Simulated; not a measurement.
# O6Rb, r2SCAN: a self-consistent calculation at fixed positions

Program: an electronic-structure code (development build), plane waves with its own PAW datasets. The system is an isolated atom, molecule or cluster in a periodic box.

## Input

Lengths are in Å, energies in eV and positions fractional. Keys for the starting density, mixing and convergence are left out.

```yaml
crystal:
  lattice:
    - [14.159841, 0.0, 0.0]
    - [0.0, 14.159841, 0.0]
    - [0.0, 0.0, 14.159841]
  atoms:
    - { symbol: O, position: [0.499978075, 0.373426908, 0.356598] }
    - { symbol: O, position: [0.499978075, 0.373426908, 0.643402] }
    - { symbol: O, position: [0.390351654, 0.563305534, 0.356598] }
    - { symbol: O, position: [0.390351654, 0.563305534, 0.643402] }
    - { symbol: Rb, position: [0.5, 0.5, 0.5] }
    - { symbol: O, position: [0.609604495, 0.563305534, 0.356598] }
    - { symbol: O, position: [0.609604495, 0.563305534, 0.643402] }
kpoints:
  mp_grid: { grid: [1, 1, 1], shift: [0.0, 0.0, 0.0] }
magnetization:
  spin_polarized: false
scf:
  occupations: { method: fermi_dirac }
  lower_state_search: "off"
hamiltonian:
  pseudopotentials: { kind: paw }
  xc: r2scan
total_charge: 1
basis:
  ecutwfc: 500
```

## Result

- Free energy: -6640.1949 eV per cell, -948.5993 eV per atom (its zero depends on the PAW datasets)
- Energy extrapolated to zero smearing: -6639.4654 eV per cell
- Valence electrons: 44
- k-points at the start of the run: 1
- Spin: not polarised

Electrons near each atom are the smooth valence density's integral over a sphere (radii in Å: O 0.95, Rb 1.40). The spheres may overlap, only waves up to 11 Å⁻¹ are summed, and the values aren't ionic charges.

| Atom | Electrons |
|---|---|
| O 1 | 5.00 |
| O 2 | 5.00 |
| O 3 | 5.00 |
| O 4 | 5.00 |
| Rb 5 | 7.47 |
| O 6 | 5.00 |
| O 7 | 5.00 |

Long-wave Fourier components of the smooth valence density, as its integral over the cell times exp(-iG·r), in electrons:

| h k l | d, Å | Re | Im |
|---|---|---|---|
| 0 0 1 | 14.160 | -29.8 | 0.00 |
| 0 1 0 | 14.160 | -37.8 | 0.70 |
| 1 0 0 | 14.160 | -37.8 | 0.00 |
| 0 1 1 | 10.012 | 26.0 | -0.43 |
| 0 1 -1 | 10.012 | 26.0 | -0.43 |
| 1 0 1 | 10.012 | 26.0 | 0.00 |
| 1 0 -1 | 10.012 | 26.0 | 0.00 |
| 1 1 0 | 10.012 | 32.3 | 1.32 |
| 1 -1 0 | 10.012 | 32.3 | -1.31 |
| 1 1 1 | 8.175 | -22.5 | -0.81 |
| 1 1 -1 | 8.175 | -22.5 | -0.81 |
| 1 -1 1 | 8.175 | -22.5 | 0.80 |
| 1 -1 -1 | 8.175 | -22.5 | 0.80 |
| 0 0 2 | 7.080 | -0.30 | 0.00 |

This state isn't known to be the ground state.
